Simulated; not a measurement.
# S8Au2As2, r2SCAN: a self-consistent calculation at fixed positions

Program: an electronic-structure code (development build), plane waves with its own PAW datasets. The cell is a known structure type with other elements put in, then strained and with its atoms displaced. It was generated, and needn't be a real material.

## Input

Lengths are in Å, energies in eV and positions fractional. Keys for the starting density, mixing and convergence are left out.

```yaml
crystal:
  lattice:
    - [5.857181, 0.057161, 0.071219]
    - [1.35256, 6.749718, 0.072809]
    - [0.448201, 1.661769, 7.760292]
  atoms:
    - { symbol: S, position: [0.414381, 0.243967, 0.372925] }
    - { symbol: S, position: [0.591557, 0.729404, 0.641438] }
    - { symbol: S, position: [0.055433, 0.024944, 0.674972] }
    - { symbol: S, position: [0.956536, 0.988893, 0.275124] }
    - { symbol: S, position: [0.165257, 0.544823, 0.658726] }
    - { symbol: S, position: [0.773383, 0.523332, 0.29745] }
    - { symbol: Au, position: [0.025574, 0.992251, 0.990206] }
    - { symbol: Au, position: [0.52448, 0.519762, 0.488809] }
    - { symbol: S, position: [0.682226, 0.300002, 0.979616] }
    - { symbol: S, position: [0.265689, 0.673883, 0.038512] }
    - { symbol: As, position: [0.764297, 0.249353, 0.239357] }
    - { symbol: As, position: [0.252702, 0.737945, 0.773524] }
kpoints:
  mp_grid: { grid: [3, 3, 3], shift: [0.5, 0.5, 0.5] }
magnetization:
  spin_polarized: false
scf:
  occupations: { method: cold, width: 0.2384 }
  lower_state_search: "off"
hamiltonian:
  pseudopotentials: { kind: paw }
  xc: r2scan
basis:
  ecutwfc: 500
```

## Result

- Free energy: -43298.0917 eV per cell, -3608.1743 eV per atom (its zero depends on the PAW datasets)
- Energy extrapolated to zero smearing: -43298.0917 eV per cell
- Valence electrons: 116
- k-points at the start of the run: 14
- Spin: not polarised

Electrons near each atom are the smooth valence density's integral over a sphere (radii in Å: S 1.32, Au 1.40, As 1.40). The spheres may overlap, only waves up to 11 Å⁻¹ are summed, and the values aren't ionic charges.

| Atom | Electrons |
|---|---|
| S 1 | 5.28 |
| S 2 | 5.56 |
| S 3 | 5.43 |
| S 4 | 5.87 |
| S 5 | 5.70 |
| S 6 | 5.96 |
| Au 7 | 18.02 |
| Au 8 | 18.41 |
| S 9 | 5.37 |
| S 10 | 5.52 |
| As 11 | 15.33 |
| As 12 | 15.32 |

Long-wave Fourier components of the smooth valence density, as its integral over the cell times exp(-iG·r), in electrons:

| h k l | d, Å | Re | Im |
|---|---|---|---|
| 0 0 1 | 7.740 | -1.35 | -1.60 |
| 0 1 0 | 6.576 | -5.01 | 4.19 |
| 1 0 0 | 5.730 | 2.46 | -0.12 |
| 0 1 1 | 5.653 | -0.81 | 0.12 |
| 1 1 0 | 4.812 | 64.2 | -5.03 |
| 1 0 1 | 4.661 | 58.2 | -3.44 |
| 1 0 -1 | 4.552 | -0.28 | -5.81 |
| 0 1 -1 | 4.548 | 56.1 | -1.77 |
| 1 1 1 | 4.462 | 12.0 | 3.25 |
| 1 -1 0 | 3.954 | 7.83 | -3.34 |
| 0 0 2 | 3.870 | 1.23 | 1.58 |
| 1 1 -1 | 3.792 | 11.0 | 4.13 |
| 0 1 2 | 3.705 | 1.78 | 0.91 |
| 1 -1 -1 | 3.695 | -3.83 | -0.72 |

This state isn't known to be the ground state.
